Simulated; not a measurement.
# LiCoF6, r2SCAN: a self-consistent calculation at fixed positions

Program: an electronic-structure code (development build), plane waves with its own PAW datasets. The cell is a known structure type with other elements put in, then strained and with its atoms displaced. It was generated, and needn't be a real material.

## Input

Lengths are in Å, energies in eV and positions fractional. Keys for the starting density, mixing and convergence are left out.

```yaml
crystal:
  lattice:
    - [2.589448, 4.410544, -0.134357]
    - [-2.697376, 4.472856, -0.122005]
    - [-2.672484, 1.378899, 4.411115]
  atoms:
    - { symbol: Li, position: [0.50984, 0.986673, 0.503589] }
    - { symbol: Co, position: [0.996581, 0.000982, 0.998022] }
    - { symbol: F, position: [0.242975, 0.108829, 0.77621] }
    - { symbol: F, position: [0.626222, 0.47681, 0.768826] }
    - { symbol: F, position: [0.887474, 0.880108, 0.76523] }
    - { symbol: F, position: [0.749871, 0.878082, 0.244126] }
    - { symbol: F, position: [0.363454, 0.526732, 0.244159] }
    - { symbol: F, position: [0.095343, 0.130095, 0.234421] }
kpoints:
  mp_grid: { grid: [4, 5, 4], shift: [0.0, 0.0, 0.5] }
magnetization:
  spin_polarized: false
scf:
  occupations: { method: methfessel_paxton, width: 0.0157 }
  lower_state_search: "off"
hamiltonian:
  pseudopotentials: { kind: paw }
  xc: r2scan
basis:
  ecutwfc: 500
```

## Result

- Free energy: -10191.7642 eV per cell, -1273.9705 eV per atom (its zero depends on the PAW datasets)
- Energy extrapolated to zero smearing: -10191.7642 eV per cell
- Valence electrons: 62
- k-points at the start of the run: 40
- Spin: not polarised

Electrons near each atom are the smooth valence density's integral over a sphere (radii in Å: Li 1.40, Co 1.39, F 0.96). The spheres may overlap, only waves up to 11 Å⁻¹ are summed, and the values aren't ionic charges.

| Atom | Electrons |
|---|---|
| Li 1 | 3.08 |
| Co 2 | 17.46 |
| F 3 | 6.59 |
| F 4 | 6.58 |
| F 5 | 6.64 |
| F 6 | 6.58 |
| F 7 | 6.57 |
| F 8 | 6.62 |

Long-wave Fourier components of the smooth valence density, as its integral over the cell times exp(-iG·r), in electrons:

| h k l | d, Å | Re | Im |
|---|---|---|---|
| 0 0 1 | 4.442 | 15.4 | 0.08 |
| 0 1 1 | 4.306 | 14.1 | -0.08 |
| 1 1 0 | 4.284 | 15.2 | -0.10 |
| 1 0 0 | 4.213 | 13.5 | 0.71 |
| 0 1 0 | 3.825 | 21.0 | 0.33 |
| 1 0 -1 | 3.787 | 19.8 | 0.03 |
| 1 1 1 | 3.596 | 19.8 | -0.05 |
| 1 1 -1 | 2.742 | 9.53 | -1.13 |
| 0 1 2 | 2.664 | 8.78 | 0.13 |
| 1 -1 -1 | 2.643 | -1.71 | -1.06 |
| 1 0 1 | 2.633 | 9.89 | -0.40 |
| 1 2 1 | 2.607 | -0.52 | 0.66 |
| 2 1 0 | 2.554 | -0.32 | -0.73 |
| 0 1 -1 | 2.330 | 8.58 | -1.23 |

This state isn't known to be the ground state.
